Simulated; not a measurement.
# Ba4Cl8, a composed functional: a self-consistent calculation at fixed positions

Program: an electronic-structure code (development build), plane waves with its own PAW datasets. The cell is strained, with displaced atoms. It was generated, and needn't be a real material.

## Input

Lengths are in Å, energies in eV and positions fractional. Keys for the starting density, mixing and convergence are left out.

```yaml
crystal:
  lattice:
    - [7.322561, 0.114319, 0.021867]
    - [0.068709, 4.524315, 0.035289]
    - [0.026181, 0.070297, 9.492876]
  atoms:
    - { symbol: Ba, position: [0.259945, 0.261259, 0.118898] }
    - { symbol: Ba, position: [0.24479, 0.755547, 0.625203] }
    - { symbol: Ba, position: [0.748262, 0.24831, 0.381212] }
    - { symbol: Ba, position: [0.741971, 0.765646, 0.886961] }
    - { symbol: Cl, position: [0.147109, 0.255301, 0.429869] }
    - { symbol: Cl, position: [0.361035, 0.749336, 0.935174] }
    - { symbol: Cl, position: [0.648682, 0.231291, 0.073936] }
    - { symbol: Cl, position: [0.852689, 0.736315, 0.563842] }
    - { symbol: Cl, position: [0.02261, 0.243909, 0.823823] }
    - { symbol: Cl, position: [0.47714, 0.752187, 0.327239] }
    - { symbol: Cl, position: [0.531885, 0.267276, 0.672917] }
    - { symbol: Cl, position: [0.968112, 0.738622, 0.170145] }
kpoints:
  mp_grid: { grid: [3, 4, 2], shift: [0.5, 0.0, 0.0] }
magnetization:
  spin_polarized: false
scf:
  occupations: { method: fermi_dirac }
  lower_state_search: "off"
hamiltonian:
  pseudopotentials: { kind: paw }
  xc: { exchange: slater, correlation: none }
basis:
  ecutwfc: 420
```

## Result

- Free energy: -30620.9923 eV per cell, -2551.7494 eV per atom (its zero depends on the PAW datasets)
- Energy extrapolated to zero smearing: -30620.9923 eV per cell
- Valence electrons: 96
- k-points at the start of the run: 14
- Spin: not polarised

Electrons near each atom are the smooth valence density's integral over a sphere (radii in Å: Ba 1.40, Cl 1.28). The spheres may overlap, only waves up to 11 Å⁻¹ are summed, and the values aren't ionic charges.

| Atom | Electrons |
|---|---|
| Ba 1 | 7.35 |
| Ba 2 | 7.34 |
| Ba 3 | 7.36 |
| Ba 4 | 7.36 |
| Cl 5 | 6.22 |
| Cl 6 | 6.25 |
| Cl 7 | 6.25 |
| Cl 8 | 6.23 |
| Cl 9 | 6.16 |
| Cl 10 | 6.17 |
| Cl 11 | 6.16 |
| Cl 12 | 6.16 |

Long-wave Fourier components of the smooth valence density, as the integral over the cell of the density times exp(-iG·r), in electrons:

| h k l | d, Å | Re | Im |
|---|---|---|---|
| 0 0 1 | 9.492 | 0.31 | -0.46 |
| 1 0 0 | 7.320 | -0.91 | 0.99 |
| 1 0 1 | 5.812 | -2.57 | 0.44 |
| 1 0 -1 | 5.781 | -3.46 | -0.40 |
| 0 0 2 | 4.746 | 3.78 | -0.40 |
| 0 1 0 | 4.522 | -0.27 | 0.02 |
| 0 1 1 | 4.107 | -4.10 | 0.78 |
| 0 1 -1 | 4.059 | 6.20 | 0.23 |
| 1 0 2 | 3.992 | -6.42 | 0.38 |
| 1 0 -2 | 3.972 | 6.24 | 0.73 |
| 1 1 0 | 3.901 | -0.47 | 0.69 |
| 1 -1 0 | 3.796 | -0.25 | 0.85 |
| 2 0 0 | 3.660 | -6.36 | -0.16 |
| 1 1 1 | 3.629 | -1.56 | 2.50 |

This state isn't known to be the ground state.
